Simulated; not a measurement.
# Cs2S4Ag6, PBE: a self-consistent calculation at fixed positions

Program: an electronic-structure code (development build), plane waves with its own PAW datasets. The cell is strained, with displaced atoms. It was generated, and needn't be a real material.

## Input

Lengths are in Å, energies in eV and positions fractional. Keys for the starting density, mixing and convergence are left out.

```yaml
crystal:
  lattice:
    - [0.062254, 4.363473, -0.111536]
    - [7.832856, -2.065325, 0.132221]
    - [3.333656, 0.263679, -8.102685]
  atoms:
    - { symbol: Cs, position: [0.145893, 0.291112, 0.967849] }
    - { symbol: Cs, position: [0.895844, 0.720361, 0.058344] }
    - { symbol: S, position: [0.209743, 0.371753, 0.325524] }
    - { symbol: S, position: [0.813955, 0.636781, 0.684191] }
    - { symbol: Ag, position: [0.5615, 0.178324, 0.364836] }
    - { symbol: Ag, position: [0.391468, 0.811623, 0.660075] }
    - { symbol: Ag, position: [0.674346, 0.390572, 0.565529] }
    - { symbol: Ag, position: [0.308189, 0.59856, 0.436136] }
    - { symbol: Ag, position: [0.075443, 0.120233, 0.607351] }
    - { symbol: Ag, position: [0.963536, 0.881305, 0.377794] }
    - { symbol: S, position: [0.536547, 0.034618, 0.746097] }
    - { symbol: S, position: [0.472479, 0.973279, 0.226456] }
kpoints:
  mp_grid: { grid: [4, 3, 3], shift: [0.5, 0.5, 0.5] }
magnetization:
  spin_polarized: false
scf:
  occupations: { method: fermi_dirac }
  lower_state_search: "off"
hamiltonian:
  pseudopotentials: { kind: paw }
  xc: pbe
basis:
  ecutwfc: 420
```

## Result

- Free energy: -60496.4031 eV per cell, -5041.3669 eV per atom (its zero depends on the PAW datasets)
- Energy extrapolated to zero smearing: -60496.4021 eV per cell
- Valence electrons: 156
- k-points at the start of the run: 18
- Spin: not polarised

Electrons near each atom are the smooth valence density's integral over a sphere (radii in Å: Cs 1.40, S 1.32, Ag 1.40). The spheres may overlap, only waves up to 11 Å⁻¹ are summed, and the values aren't ionic charges.

| Atom | Electrons |
|---|---|
| Cs 1 | 6.70 |
| Cs 2 | 6.70 |
| S 3 | 5.43 |
| S 4 | 5.30 |
| Ag 5 | 18.22 |
| Ag 6 | 18.31 |
| Ag 7 | 18.10 |
| Ag 8 | 18.14 |
| Ag 9 | 18.20 |
| Ag 10 | 18.12 |
| S 11 | 5.57 |
| S 12 | 5.43 |

Long-wave Fourier components of the smooth valence density, as the integral over the cell of the density times exp(-iG·r), in electrons:

| h k l | d, Å | Re | Im |
|---|---|---|---|
| 0 0 1 | 8.127 | -70.5 | -0.40 |
| 0 1 0 | 7.301 | 12.2 | -0.58 |
| 0 1 1 | 6.836 | -3.97 | 2.69 |
| 0 1 -1 | 4.642 | 1.18 | 3.85 |
| 0 1 2 | 4.290 | -21.0 | -7.77 |
| 1 0 0 | 4.184 | -8.36 | -8.88 |
| 1 -1 0 | 4.167 | -2.73 | -6.98 |
| 0 0 2 | 4.063 | 11.3 | -0.88 |
| 1 0 1 | 3.982 | 12.0 | 1.96 |
| 0 2 1 | 3.917 | -4.73 | 0.50 |
| 1 -1 -1 | 3.795 | 8.48 | 7.38 |
| 0 2 0 | 3.651 | -11.2 | -0.43 |
| 1 -1 1 | 3.627 | -3.47 | 1.48 |
| 1 0 -1 | 3.504 | 7.18 | 5.77 |

This state isn't known to be the ground state.
